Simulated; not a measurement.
# PtCs2I6, r2SCAN: a self-consistent calculation at fixed positions

Program: an electronic-structure code (development build), plane waves with its own PAW datasets. The cell is a known structure type with other elements put in, at an estimated volume. It was generated, and needn't be a real material.

## Input

Lengths are in Å, energies in eV and positions fractional. Keys for the starting density, mixing and convergence are left out.

```yaml
crystal:
  lattice:
    - [8.030421, 0.0, 0.0]
    - [-4.01521, 6.954552, 0.0]
    - [0.0, 0.0, 6.443274]
  atoms:
    - { symbol: Pt, position: [0.0, 0.0, 0.5] }
    - { symbol: Cs, position: [0.6667, 0.3333, 0.19957] }
    - { symbol: Cs, position: [0.3333, 0.6667, 0.80043] }
    - { symbol: I, position: [0.1497, 0.2995, 0.2862] }
    - { symbol: I, position: [0.7005, 0.8502, 0.2862] }
    - { symbol: I, position: [0.1498, 0.8503, 0.2862] }
    - { symbol: I, position: [0.2995, 0.1497, 0.7138] }
    - { symbol: I, position: [0.8502, 0.7005, 0.7138] }
    - { symbol: I, position: [0.8503, 0.1498, 0.7138] }
kpoints:
  mp_grid: { grid: [3, 3, 3], shift: [0.0, 0.0, 0.5] }
magnetization:
  spin_polarized: false
scf:
  occupations: { method: fermi_dirac }
  lower_state_search: "off"
hamiltonian:
  pseudopotentials: { kind: paw }
  xc: r2scan
basis:
  ecutwfc: 500
```

## Result

- Free energy: -69083.1641 eV per cell, -7675.9071 eV per atom (its zero depends on the PAW datasets)
- Energy extrapolated to zero smearing: -69083.1637 eV per cell
- Valence electrons: 138
- k-points at the start of the run: 10
- Spin: not polarised

Electrons near each atom are the smooth valence density's integral over a sphere (radii in Å: Pt 1.40, Cs 1.40, I 1.40). The spheres may overlap, only waves up to 11 Å⁻¹ are summed, and the values aren't ionic charges.

| Atom | Electrons |
|---|---|
| Pt 1 | 17.55 |
| Cs 2 | 6.68 |
| Cs 3 | 6.68 |
| I 4 | 15.21 |
| I 5 | 15.21 |
| I 6 | 15.21 |
| I 7 | 15.21 |
| I 8 | 15.21 |
| I 9 | 15.21 |

Long-wave Fourier components of the smooth valence density, as the integral over the cell of the density times exp(-iG·r), in electrons:

| h k l | d, Å | Re | Im |
|---|---|---|---|
| 0 1 0 | 6.955 | 35.7 | 0.00 |
| 1 0 0 | 6.955 | 35.7 | 0.00 |
| 1 -1 0 | 6.955 | 35.7 | 0.00 |
| 0 0 1 | 6.443 | -32.0 | 0.00 |
| 0 1 1 | 4.726 | -12.7 | 0.00 |
| 0 1 -1 | 4.726 | -29.5 | 0.00 |
| 1 0 1 | 4.726 | -29.5 | 0.00 |
| 1 0 -1 | 4.726 | -12.7 | 0.00 |
| 1 -1 1 | 4.726 | -12.7 | 0.00 |
| 1 -1 -1 | 4.726 | -29.5 | 0.00 |
| 1 1 0 | 4.015 | -0.08 | -0.03 |
| 1 -2 0 | 4.015 | -0.08 | -0.03 |
| 2 -1 0 | 4.015 | -0.08 | 0.03 |
| 0 2 0 | 3.477 | -24.1 | 0.00 |

This state isn't known to be the ground state.
